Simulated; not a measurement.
# Cu2FeC6N6, a composed functional: a self-consistent calculation at fixed positions

Program: an electronic-structure code (development build), plane waves with its own PAW datasets. The cell is strained, with displaced atoms. It was generated, and needn't be a real material.

## Input

Lengths are in Å, energies in eV and positions fractional. Keys for the starting density, mixing and convergence are left out.

```yaml
crystal:
  lattice:
    - [-0.02722, 4.964553, 5.018351]
    - [5.011826, -0.012047, 5.003178]
    - [5.043911, 4.981464, -0.044131]
  atoms:
    - { symbol: Cu, position: [0.506819, 0.493398, 0.502842] }
    - { symbol: Cu, position: [0.249014, 0.246598, 0.23986] }
    - { symbol: Fe, position: [0.002945, 0.996628, 0.004851] }
    - { symbol: C, position: [0.803946, 0.197569, 0.191609] }
    - { symbol: C, position: [0.79383, 0.194161, 0.82246] }
    - { symbol: C, position: [0.195175, 0.809887, 0.802934] }
    - { symbol: C, position: [0.187073, 0.815686, 0.18398] }
    - { symbol: C, position: [0.808753, 0.807297, 0.188589] }
    - { symbol: C, position: [0.196694, 0.189343, 0.812937] }
    - { symbol: "N", position: [0.678814, 0.319435, 0.307399] }
    - { symbol: "N", position: [0.686089, 0.310563, 0.693142] }
    - { symbol: "N", position: [0.316933, 0.696963, 0.67824] }
    - { symbol: "N", position: [0.315247, 0.684191, 0.312633] }
    - { symbol: "N", position: [0.684382, 0.684906, 0.32406] }
    - { symbol: "N", position: [0.305034, 0.314563, 0.692298] }
kpoints:
  mp_grid: { grid: [3, 3, 3], shift: [0.5, 0.5, 0.0] }
magnetization:
  spin_polarized: false
scf:
  occupations: { method: fermi_dirac }
  lower_state_search: "off"
hamiltonian:
  pseudopotentials: { kind: paw }
  xc: { exchange: slater, correlation: vwn5 }
basis:
  ecutwfc: 420
```

## Result

- Free energy: -21219.7424 eV per cell, -1414.6495 eV per atom (its zero depends on the PAW datasets)
- Energy extrapolated to zero smearing: -21219.5635 eV per cell
- Valence electrons: 108
- k-points at the start of the run: 14
- Spin: not polarised

Electrons near each atom are the smooth valence density's integral over a sphere (radii in Å: Cu 1.40, Fe 1.40, C 1.06, N 1.02). The spheres may overlap, only waves up to 11 Å⁻¹ are summed, and the values aren't ionic charges.

| Atom | Electrons |
|---|---|
| Cu 1 | 20.26 |
| Cu 2 | 17.67 |
| Fe 3 | 17.26 |
| C 4 | 4.43 |
| C 5 | 4.49 |
| C 6 | 4.42 |
| C 7 | 4.24 |
| C 8 | 4.26 |
| C 9 | 4.52 |
| N 10 | 5.28 |
| N 11 | 5.34 |
| N 12 | 5.26 |
| N 13 | 5.08 |
| N 14 | 5.18 |
| N 15 | 5.31 |

Long-wave Fourier components of the smooth valence density, as its integral over the cell times exp(-iG·r), in electrons:

| h k l | d, Å | Re | Im |
|---|---|---|---|
| 0 0 1 | 5.829 | -4.50 | -17.2 |
| 1 0 0 | 5.803 | -6.59 | -16.8 |
| 0 1 0 | 5.780 | -5.60 | -17.6 |
| 1 1 1 | 5.762 | -7.07 | 17.1 |
| 0 1 1 | 5.041 | 33.3 | -1.85 |
| 1 1 0 | 5.032 | 33.3 | -0.81 |
| 1 0 1 | 4.979 | 33.3 | -2.58 |
| 1 0 -1 | 3.583 | 37.9 | -0.81 |
| 0 1 -1 | 3.550 | 38.1 | -0.51 |
| 1 1 2 | 3.544 | 37.4 | 0.33 |
| 1 -1 0 | 3.541 | 37.6 | -2.61 |
| 1 2 1 | 3.541 | 37.0 | 2.41 |
| 2 1 1 | 3.529 | 37.1 | -0.07 |
| 0 1 2 | 3.048 | -3.84 | 14.4 |

This state isn't known to be the ground state.
